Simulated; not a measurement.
# Li3Al4O8, a composed functional: a self-consistent calculation at fixed positions

Program: an electronic-structure code (development build), plane waves with its own PAW datasets. The cell is a crystal's, with a point defect. It was generated, and needn't be a real material.

## Input

Lengths are in Å, energies in eV and positions fractional. Keys for the starting density, mixing and convergence are left out.

```yaml
crystal:
  lattice:
    - [5.110682, 0.00632, -0.029983]
    - [0.00632, 5.094081, 0.017345]
    - [-0.036746, 0.021257, 6.317714]
  atoms:
    - { symbol: Li, position: [0.776028, 0.796552, 0.010219] }
    - { symbol: Li, position: [0.713076, 0.317368, 0.256726] }
    - { symbol: Li, position: [0.189627, 0.213162, 0.49055] }
    - { symbol: Al, position: [0.192167, 0.201211, 0.992713] }
    - { symbol: Al, position: [0.332919, 0.706409, 0.234849] }
    - { symbol: Al, position: [0.818043, 0.811771, 0.489425] }
    - { symbol: Al, position: [0.701965, 0.328564, 0.756921] }
    - { symbol: O, position: [0.34419, 0.277478, 0.767583] }
    - { symbol: O, position: [0.192758, 0.830762, 0.999012] }
    - { symbol: O, position: [0.659538, 0.723865, 0.296952] }
    - { symbol: O, position: [0.791641, 0.138981, 0.527118] }
    - { symbol: O, position: [0.828534, 0.231121, 0.97013] }
    - { symbol: O, position: [0.698182, 0.650538, 0.719982] }
    - { symbol: O, position: [0.178817, 0.777414, 0.473123] }
    - { symbol: O, position: [0.274786, 0.34247, 0.231012] }
kpoints:
  mp_grid: { grid: [4, 4, 3], shift: [0.0, 0.5, 0.0] }
magnetization:
  spin_polarized: false
scf:
  occupations: { method: fermi_dirac }
  lower_state_search: "off"
hamiltonian:
  pseudopotentials: { kind: paw }
  xc:
    exchange: { pbe: { weight: 1.0, kappa: 1.253, mu: 0.1587 } }
    correlation: lyp
total_charge: -2
basis:
  ecutwfc: 420
```

## Result

- Free energy: -7248.7643 eV per cell, -483.2510 eV per atom (its zero depends on the PAW datasets)
- Energy extrapolated to zero smearing: -7248.7400 eV per cell
- Valence electrons: 71
- k-points at the start of the run: 24
- Spin: not polarised

Electrons near each atom are the smooth valence density's integral over a sphere (radii in Å: Li 1.40, Al 1.40, O 0.95). The spheres may overlap, only waves up to 11 Å⁻¹ are summed, and the values aren't ionic charges.

| Atom | Electrons |
|---|---|
| Li 1 | 3.32 |
| Li 2 | 3.40 |
| Li 3 | 3.71 |
| Al 4 | 4.44 |
| Al 5 | 4.54 |
| Al 6 | 5.54 |
| Al 7 | 5.40 |
| O 8 | 5.89 |
| O 9 | 5.79 |
| O 10 | 6.04 |
| O 11 | 5.91 |
| O 12 | 5.95 |
| O 13 | 5.91 |
| O 14 | 5.82 |
| O 15 | 5.87 |

Long-wave Fourier components of the smooth valence density, as its integral over the cell times exp(-iG·r), in electrons:

| h k l | d, Å | Re | Im |
|---|---|---|---|
| 0 0 1 | 6.317 | -1.22 | -1.48 |
| 1 0 0 | 5.110 | 0.34 | 2.23 |
| 0 1 0 | 5.094 | -0.10 | -1.56 |
| 1 0 -1 | 3.996 | 4.47 | -1.79 |
| 0 1 1 | 3.979 | 3.46 | -1.97 |
| 0 1 -1 | 3.952 | -4.67 | -3.56 |
| 1 0 1 | 3.951 | -2.74 | -2.11 |
| 1 1 0 | 3.612 | 3.96 | -0.61 |
| 1 -1 0 | 3.603 | 7.11 | 0.01 |
| 0 0 2 | 3.159 | 2.28 | 2.84 |
| 1 -1 -1 | 3.148 | -6.58 | -3.29 |
| 1 1 -1 | 3.141 | 0.29 | -1.93 |
| 1 1 1 | 3.131 | 1.34 | -2.09 |
| 1 -1 1 | 3.112 | 3.42 | -1.23 |

This state isn't known to be the ground state.
